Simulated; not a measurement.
# Pd2F4, r2SCAN +U with spin-orbit coupling: a self-consistent calculation at fixed positions

Program: an electronic-structure code (development build), plane waves with its own PAW datasets. The cell is a known structure type with other elements put in, at an estimated volume. It was generated, and needn't be a real material.

## Input

Lengths are in Å, energies in eV and positions fractional. Keys for the starting density, mixing and convergence are left out.

```yaml
crystal:
  lattice:
    - [4.97792108, 0.0, 0.0]
    - [0.0, 4.97792108, 0.0]
    - [0.0, 0.0, 3.27224477]
  atoms:
    - { symbol: Pd, position: [0.0, 0.0, 0.0] }
    - { symbol: Pd, position: [0.5, 0.5, 0.5] }
    - { symbol: F, position: [0.304, 0.304, 0.0] }
    - { symbol: F, position: [0.696, 0.696, 0.0] }
    - { symbol: F, position: [0.804, 0.196, 0.5] }
    - { symbol: F, position: [0.196, 0.804, 0.5] }
kpoints:
  mp_grid: { grid: [4, 4, 6], shift: [0.5, 0.5, 0.0] }
magnetization:
  noncollinear: true
  spin_orbit: true
scf:
  occupations: { method: gaussian, width: 0.028 }
hamiltonian:
  pseudopotentials: { kind: paw_fr }
  xc: r2scan
  hubbard:
    projectors: all-electron-ortho-atomic
    sites: [{ species: Pd, l: d, u_eff: 1.86 }]
    double_counting: amf
basis:
  ecutwfc: 500
```

## Result

- Free energy: -17192.0572 eV per cell, -2865.3429 eV per atom (its zero depends on the PAW datasets)
- Energy extrapolated to zero smearing: -17192.0563 eV per cell
- Valence electrons: 64
- k-points at the start of the run: 12
- Spin: spinor wavefunctions, with every site's spin moment under 0.01 μB

Electrons near each atom are the smooth valence density's integral over a sphere (radii in Å: Pd 1.40, F 0.96). The spheres may overlap, only waves up to 11 Å⁻¹ are summed, and the values aren't ionic charges.

| Atom | Electrons |
|---|---|
| Pd 1 | 17.07 |
| Pd 2 | 17.07 |
| F 3 | 6.70 |
| F 4 | 6.70 |
| F 5 | 6.70 |
| F 6 | 6.70 |

Eigenvalues of the Hubbard occupation matrices (spin and orbital together):

- Pd 1 4d: 0.61 0.61 0.67 0.67 0.98 0.98 0.99 0.99 0.99 0.99
- Pd 2 4d: 0.61 0.61 0.67 0.67 0.98 0.98 0.99 0.99 0.99 0.99

Long-wave Fourier components of the smooth valence density, as its integral over the cell times exp(-iG·r), in electrons:

| h k l | d, Å | Re | Im |
|---|---|---|---|
| 1 1 0 | 3.520 | 28.2 | 0.00 |
| 1 -1 0 | 3.520 | 28.2 | 0.00 |
| 0 1 1 | 2.734 | 14.6 | 0.00 |
| 0 1 -1 | 2.734 | 14.6 | 0.00 |
| 1 0 1 | 2.734 | 14.6 | 0.00 |
| 1 0 -1 | 2.734 | 14.6 | 0.00 |
| 0 2 0 | 2.489 | 4.56 | 0.00 |
| 2 0 0 | 2.489 | 4.56 | 0.00 |
| 1 1 1 | 2.397 | -16.7 | 0.00 |
| 1 1 -1 | 2.397 | -16.7 | 0.00 |
| 1 -1 1 | 2.397 | 16.7 | 0.00 |
| 1 -1 -1 | 2.397 | 16.7 | 0.00 |
| 1 2 0 | 2.226 | 10.5 | 0.00 |
| 1 -2 0 | 2.226 | -10.5 | 0.00 |

A later search on this cell and these settings reached a state 308 meV per atom lower, so the state above isn't the ground state.
